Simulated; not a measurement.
# Pb4Yb4, PBE: a self-consistent calculation at fixed positions

Program: an electronic-structure code (development build), plane waves with its own PAW datasets. The cell is strained, with displaced atoms. It was generated, and needn't be a real material.

## Input

Lengths are in Å, energies in eV and positions fractional. Keys for the starting density, mixing and convergence are left out.

```yaml
crystal:
  lattice:
    - [5.143326, -0.001399, 0.010175]
    - [0.007491, 5.122561, 4.487316]
    - [0.01029, -5.146207, 4.51438]
  atoms:
    - { symbol: Pb, position: [0.014889, 0.006723, 0.996332] }
    - { symbol: Pb, position: [0.997817, 0.488665, 0.506001] }
    - { symbol: Pb, position: [0.504857, 0.758964, 0.252337] }
    - { symbol: Pb, position: [0.47144, 0.233963, 0.735457] }
    - { symbol: Yb, position: [0.99332, 0.491657, 0.009879] }
    - { symbol: Yb, position: [0.01825, 0.999033, 0.496073] }
    - { symbol: Yb, position: [0.494873, 0.270489, 0.23568] }
    - { symbol: Yb, position: [0.512411, 0.754166, 0.747962] }
kpoints:
  mp_grid: { grid: [4, 3, 3], shift: [0.0, 0.5, 0.5] }
magnetization:
  spin_polarized: false
scf:
  occupations: { method: fermi_dirac }
  lower_state_search: "off"
hamiltonian:
  pseudopotentials: { kind: paw }
  xc: pbe
basis:
  ecutwfc: 420
```

## Result

- Free energy: -102809.4801 eV per cell, -12851.1850 eV per atom (its zero depends on the PAW datasets)
- Energy extrapolated to zero smearing: -102809.2855 eV per cell
- Valence electrons: 152
- k-points at the start of the run: 19
- Spin: not polarised

Electrons near each atom are the smooth valence density's integral over a sphere (radii in Å: Pb 1.40, Yb 1.40). The spheres may overlap, only waves up to 11 Å⁻¹ are summed, and the values aren't ionic charges.

| Atom | Electrons |
|---|---|
| Pb 1 | 12.09 |
| Pb 2 | 12.09 |
| Pb 3 | 12.09 |
| Pb 4 | 12.10 |
| Yb 5 | 21.99 |
| Yb 6 | 22.00 |
| Yb 7 | 22.00 |
| Yb 8 | 21.99 |

Long-wave Fourier components of the smooth valence density, as its integral over the cell times exp(-iG·r), in electrons:

| h k l | d, Å | Re | Im |
|---|---|---|---|
| 0 0 1 | 6.787 | 0.36 | -1.13 |
| 0 1 0 | 6.751 | -0.27 | -2.18 |
| 1 0 0 | 5.143 | 0.06 | -3.08 |
| 0 1 -1 | 5.134 | -0.45 | -6.41 |
| 0 1 1 | 4.501 | -37.7 | 2.01 |
| 1 0 1 | 4.106 | -0.47 | 1.15 |
| 1 1 0 | 4.096 | -3.79 | -6.37 |
| 1 0 -1 | 4.093 | -0.35 | 2.92 |
| 1 -1 0 | 4.086 | 4.44 | -1.80 |
| 1 -1 1 | 3.635 | -36.0 | -0.23 |
| 1 1 -1 | 3.633 | -36.1 | 5.79 |
| 1 1 1 | 3.394 | 0.56 | -3.54 |
| 0 0 2 | 3.393 | 0.24 | -6.45 |
| 1 -1 -1 | 3.380 | 0.11 | 0.76 |

This state isn't known to be the ground state.
